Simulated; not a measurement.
# LaBi, r2SCAN: a self-consistent calculation at fixed positions

Program: an electronic-structure code (development build), plane waves with its own PAW datasets. The cell is a known structure type with other elements put in, then strained and with its atoms displaced. It was generated, and needn't be a real material.

## Input

Lengths are in Å, energies in eV and positions fractional. Keys for the starting density, mixing and convergence are left out.

```yaml
crystal:
  lattice:
    - [-0.014969, 3.252257, 3.186047]
    - [3.340827, -0.06055, 3.231628]
    - [3.291263, 3.248274, -0.010986]
  atoms:
    - { symbol: La, position: [0.99233, 0.973155, 0.010318] }
    - { symbol: Bi, position: [0.537107, 0.459353, 0.493698] }
kpoints:
  mp_grid: { grid: [5, 5, 5], shift: [0.0, 0.5, 0.5] }
magnetization:
  spin_polarized: false
scf:
  occupations: { method: fermi_dirac }
  lower_state_search: "off"
hamiltonian:
  pseudopotentials: { kind: paw }
  xc: r2scan
basis:
  ecutwfc: 500
```

## Result

- Free energy: -18678.2546 eV per cell, -9339.1273 eV per atom (its zero depends on the PAW datasets)
- Energy extrapolated to zero smearing: -18678.2522 eV per cell
- Valence electrons: 26
- k-points at the start of the run: 63
- Spin: not polarised

Electrons near each atom are the smooth valence density's integral over a sphere (radii in Å: La 1.40, Bi 1.40). The spheres may overlap, only waves up to 11 Å⁻¹ are summed, and the values aren't ionic charges.

| Atom | Electrons |
|---|---|
| La 1 | 8.16 |
| Bi 2 | 13.12 |

Long-wave Fourier components of the smooth valence density, as its integral over the cell times exp(-iG·r), in electrons:

| h k l | d, Å | Re | Im |
|---|---|---|---|
| 0 1 0 | 3.838 | -4.18 | -1.60 |
| 1 0 0 | 3.766 | -4.14 | 2.56 |
| 0 0 1 | 3.762 | -4.39 | -0.75 |
| 1 1 1 | 3.745 | -4.43 | 0.22 |
| 0 1 1 | 3.323 | 13.1 | 3.06 |
| 1 0 1 | 3.280 | 13.1 | -1.77 |
| 1 1 0 | 3.214 | 12.8 | 1.12 |
| 1 -1 0 | 2.357 | 7.43 | -2.96 |
| 1 2 1 | 2.322 | 7.48 | 2.46 |
| 0 1 -1 | 2.316 | 7.62 | 1.71 |
| 1 1 2 | 2.312 | 7.79 | 0.76 |
| 1 0 -1 | 2.298 | 7.51 | -1.21 |
| 2 1 1 | 2.276 | 7.45 | -0.47 |
| 0 2 1 | 2.015 | -2.24 | -1.86 |

This state isn't known to be the ground state.
